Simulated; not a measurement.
# PrB6, PBE: a self-consistent calculation at fixed positions

Program: an electronic-structure code (development build), plane waves with its own PAW datasets. The cell is strained, with displaced atoms. It was generated, and needn't be a real material.

## Input

Lengths are in Å, energies in eV and positions fractional. Keys for the starting density, mixing and convergence are left out.

```yaml
crystal:
  lattice:
    - [4.11665, 0.030682, 0.073944]
    - [0.030682, 4.05574, -0.009023]
    - [0.073944, -0.009023, 4.066485]
  atoms:
    - { symbol: Pr, position: [0.00861, 0.986975, 0.029276] }
    - { symbol: B, position: [0.477267, 0.495197, 0.217767] }
    - { symbol: B, position: [0.54209, 0.516361, 0.760545] }
    - { symbol: B, position: [0.24275, 0.512525, 0.519184] }
    - { symbol: B, position: [0.82551, 0.522754, 0.487108] }
    - { symbol: B, position: [0.52637, 0.182648, 0.442436] }
    - { symbol: B, position: [0.470615, 0.830114, 0.480022] }
kpoints:
  mp_grid: { grid: [5, 5, 5], shift: [0.0, 0.5, 0.5] }
magnetization:
  spin_polarized: false
scf:
  occupations: { method: fermi_dirac }
  lower_state_search: "off"
hamiltonian:
  pseudopotentials: { kind: paw }
  xc: pbe
basis:
  ecutwfc: 420
```

## Result

- Free energy: -7870.6091 eV per cell, -1124.3727 eV per atom (its zero depends on the PAW datasets)
- Energy extrapolated to zero smearing: -7870.4251 eV per cell
- Valence electrons: 31
- k-points at the start of the run: 63
- Spin: not polarised

Electrons near each atom are the smooth valence density's integral over a sphere (radii in Å: Pr 1.40, B 1.15). The spheres may overlap, only waves up to 11 Å⁻¹ are summed, and the values aren't ionic charges.

| Atom | Electrons |
|---|---|
| Pr 1 | 10.44 |
| B 2 | 3.80 |
| B 3 | 3.67 |
| B 4 | 4.01 |
| B 5 | 3.48 |
| B 6 | 3.84 |
| B 7 | 3.91 |

Long-wave Fourier components of the smooth valence density, as its integral over the cell times exp(-iG·r), in electrons:

| h k l | d, Å | Re | Im |
|---|---|---|---|
| 1 0 0 | 4.114 | 1.00 | -0.47 |
| 0 0 1 | 4.064 | 0.42 | -2.34 |
| 0 1 0 | 4.055 | 1.65 | 1.19 |
| 1 0 1 | 2.945 | 6.65 | -0.41 |
| 1 1 0 | 2.910 | 6.42 | 0.22 |
| 0 1 -1 | 2.878 | 6.65 | 1.48 |
| 1 -1 0 | 2.867 | 5.57 | -0.78 |
| 0 1 1 | 2.864 | 5.81 | -1.27 |
| 1 0 -1 | 2.841 | 6.84 | 0.28 |
| 1 1 1 | 2.391 | 5.66 | -0.62 |
| 1 -1 1 | 2.375 | 5.24 | -0.96 |
| 1 1 -1 | 2.342 | 4.20 | 0.48 |
| 1 -1 -1 | 2.312 | 5.28 | -0.17 |
| 2 0 0 | 2.057 | 3.92 | 0.12 |

This state isn't known to be the ground state.
